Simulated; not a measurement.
# Rb5Cl12Sc2, r2SCAN: a self-consistent calculation at fixed positions

Program: an electronic-structure code (development build), plane waves with its own PAW datasets. The cell is a crystal's, with a point defect. It was generated, and needn't be a real material.

## Input

Lengths are in Å, energies in eV and positions fractional. Keys for the starting density, mixing and convergence are left out.

```yaml
crystal:
  lattice:
    - [-5.197658, 0.087083, 5.395857]
    - [5.233324, -0.044651, 5.431522]
    - [-0.131734, 10.648153, 0.042432]
  atoms:
    - { symbol: Rb, position: [0.986782, 0.513691, 0.242033] }
    - { symbol: Rb, position: [0.509523, 0.011701, 0.758194] }
    - { symbol: Rb, position: [0.52182, 0.990043, 0.240572] }
    - { symbol: Rb, position: [0.987807, 0.006462, 0.50317] }
    - { symbol: Rb, position: [0.474802, 0.487832, 0.019627] }
    - { symbol: Cl, position: [0.225833, 0.769595, 0.000937] }
    - { symbol: Cl, position: [0.726428, 0.249609, 0.507928] }
    - { symbol: Cl, position: [0.014086, 0.002336, 0.767132] }
    - { symbol: Cl, position: [0.493272, 0.512471, 0.276603] }
    - { symbol: Cl, position: [0.254485, 0.727283, 0.491443] }
    - { symbol: Cl, position: [0.780471, 0.22696, 0.017019] }
    - { symbol: Cl, position: [0.992752, 0.018249, 0.231082] }
    - { symbol: Cl, position: [0.495442, 0.508832, 0.726274] }
    - { symbol: Cl, position: [0.270545, 0.269552, 0.47455] }
    - { symbol: Cl, position: [0.76198, 0.75635, 0.997917] }
    - { symbol: Cl, position: [0.239952, 0.244722, 0.986627] }
    - { symbol: Cl, position: [0.728405, 0.721878, 0.514517] }
    - { symbol: Sc, position: [0.00291, 0.982635, 0.001511] }
    - { symbol: Sc, position: [0.479177, 0.495309, 0.506562] }
kpoints:
  mp_grid: { grid: [3, 3, 2], shift: [0.5, 0.5, 0.0] }
magnetization:
  spin_polarized: false
scf:
  occupations: { method: fermi_dirac }
  lower_state_search: "off"
hamiltonian:
  pseudopotentials: { kind: paw }
  xc: r2scan
total_charge: 1
basis:
  ecutwfc: 500
```

## Result

- Free energy: -33713.4416 eV per cell, -1774.3917 eV per atom (its zero depends on the PAW datasets)
- Energy extrapolated to zero smearing: -33713.1728 eV per cell
- Valence electrons: 150
- k-points at the start of the run: 10
- Spin: not polarised

Electrons near each atom are the smooth valence density's integral over a sphere (radii in Å: Rb 1.40, Cl 1.28, Sc 1.40). The spheres may overlap, only waves up to 11 Å⁻¹ are summed, and the values aren't ionic charges.

| Atom | Electrons |
|---|---|
| Rb 1 | 7.42 |
| Rb 2 | 7.42 |
| Rb 3 | 7.42 |
| Rb 4 | 7.60 |
| Rb 5 | 7.61 |
| Cl 6 | 6.29 |
| Cl 7 | 6.21 |
| Cl 8 | 6.17 |
| Cl 9 | 6.24 |
| Cl 10 | 6.22 |
| Cl 11 | 6.21 |
| Cl 12 | 6.23 |
| Cl 13 | 6.19 |
| Cl 14 | 6.22 |
| Cl 15 | 6.19 |
| Cl 16 | 6.19 |
| Cl 17 | 6.16 |
| Sc 18 | 9.61 |
| Sc 19 | 9.66 |

Long-wave Fourier components of the smooth valence density, as its integral over the cell times exp(-iG·r), in electrons:

| h k l | d, Å | Re | Im |
|---|---|---|---|
| 0 0 1 | 10.645 | 0.74 | -9.21 |
| 0 1 0 | 7.537 | 6.83 | 0.36 |
| 1 0 0 | 7.485 | -7.04 | -0.75 |
| 1 0 1 | 6.192 | 13.0 | -7.11 |
| 0 1 -1 | 6.188 | 12.2 | -6.58 |
| 0 1 1 | 6.115 | 12.3 | 8.47 |
| 1 0 -1 | 6.056 | 11.6 | 5.97 |
| 1 1 0 | 5.413 | 33.8 | 5.27 |
| 0 0 2 | 5.323 | 33.7 | -2.86 |
| 1 -1 0 | 5.214 | 33.8 | 3.02 |
| 1 1 1 | 4.841 | -1.78 | 4.63 |
| 1 1 -1 | 4.810 | -2.34 | -5.45 |
| 1 -1 1 | 4.730 | 0.97 | 4.49 |
| 1 -1 -1 | 4.637 | -3.00 | -8.07 |

This state isn't known to be the ground state.
